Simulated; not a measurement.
# F6NaYK2, a composed functional: a self-consistent calculation at fixed positions

Program: an electronic-structure code (development build), plane waves with its own PAW datasets. The cell is a known structure type with other elements put in, at an estimated volume. It was generated, and needn't be a real material.

## Input

Lengths are in Å, energies in eV and positions fractional. Keys for the starting density, mixing and convergence are left out.

```yaml
crystal:
  lattice:
    - [0.0, 4.411737, 4.411737]
    - [4.411737, 0.0, 4.411737]
    - [4.411737, 4.411737, 0.0]
  atoms:
    - { symbol: F, position: [0.756, 0.244, 0.244] }
    - { symbol: F, position: [0.244, 0.756, 0.244] }
    - { symbol: F, position: [0.244, 0.756, 0.756] }
    - { symbol: F, position: [0.756, 0.244, 0.756] }
    - { symbol: F, position: [0.244, 0.244, 0.756] }
    - { symbol: F, position: [0.756, 0.756, 0.244] }
    - { symbol: Na, position: [0.5, 0.5, 0.5] }
    - { symbol: "Y", position: [0.0, 0.0, 0.0] }
    - { symbol: K, position: [0.25, 0.25, 0.25] }
    - { symbol: K, position: [0.75, 0.75, 0.75] }
kpoints:
  mp_grid: { grid: [4, 4, 4], shift: [0.0, 0.0, 0.0] }
magnetization:
  spin_polarized: false
scf:
  occupations: { method: fermi_dirac }
  lower_state_search: "off"
hamiltonian:
  pseudopotentials: { kind: paw }
  xc: { exchange: { b88: 0.58, rpw86: 0.42 }, correlation: pbesol }
basis:
  ecutwfc: 420
```

## Result

- Free energy: -13373.9736 eV per cell, -1337.3974 eV per atom (its zero depends on the PAW datasets)
- Energy extrapolated to zero smearing: -13373.9736 eV per cell
- Valence electrons: 80
- k-points at the start of the run: 8
- Spin: not polarised

Electrons near each atom are the smooth valence density's integral over a sphere (radii in Å: F 0.96, Na 1.40, Y 1.40, K 1.40). The spheres may overlap, only waves up to 11 Å⁻¹ are summed, and the values aren't ionic charges.

| Atom | Electrons |
|---|---|
| F 1 | 6.72 |
| F 2 | 6.72 |
| F 3 | 6.72 |
| F 4 | 6.72 |
| F 5 | 6.72 |
| F 6 | 6.72 |
| Na 7 | 8.50 |
| Y 8 | 9.18 |
| K 9 | 7.79 |
| K 10 | 7.79 |

Long-wave Fourier components of the smooth valence density, as its integral over the cell times exp(-iG·r), in electrons:

| h k l | d, Å | Re | Im |
|---|---|---|---|
| 0 0 1 | 5.094 | 1.58 | 0.00 |
| 0 1 0 | 5.094 | 1.58 | 0.00 |
| 1 0 0 | 5.094 | 1.58 | 0.00 |
| 1 1 1 | 5.094 | 1.58 | 0.00 |
| 0 1 1 | 4.412 | 14.7 | 0.00 |
| 1 0 1 | 4.412 | 14.7 | 0.00 |
| 1 1 0 | 4.412 | 14.7 | 0.00 |
| 0 1 -1 | 3.120 | 11.5 | 0.00 |
| 1 0 -1 | 3.120 | 11.5 | 0.00 |
| 1 1 2 | 3.120 | 11.5 | 0.00 |
| 1 2 1 | 3.120 | 11.5 | 0.00 |
| 1 -1 0 | 3.120 | 11.5 | 0.00 |
| 2 1 1 | 3.120 | 11.5 | 0.00 |
| 0 1 2 | 2.660 | -2.12 | 0.00 |

This state isn't known to be the ground state.
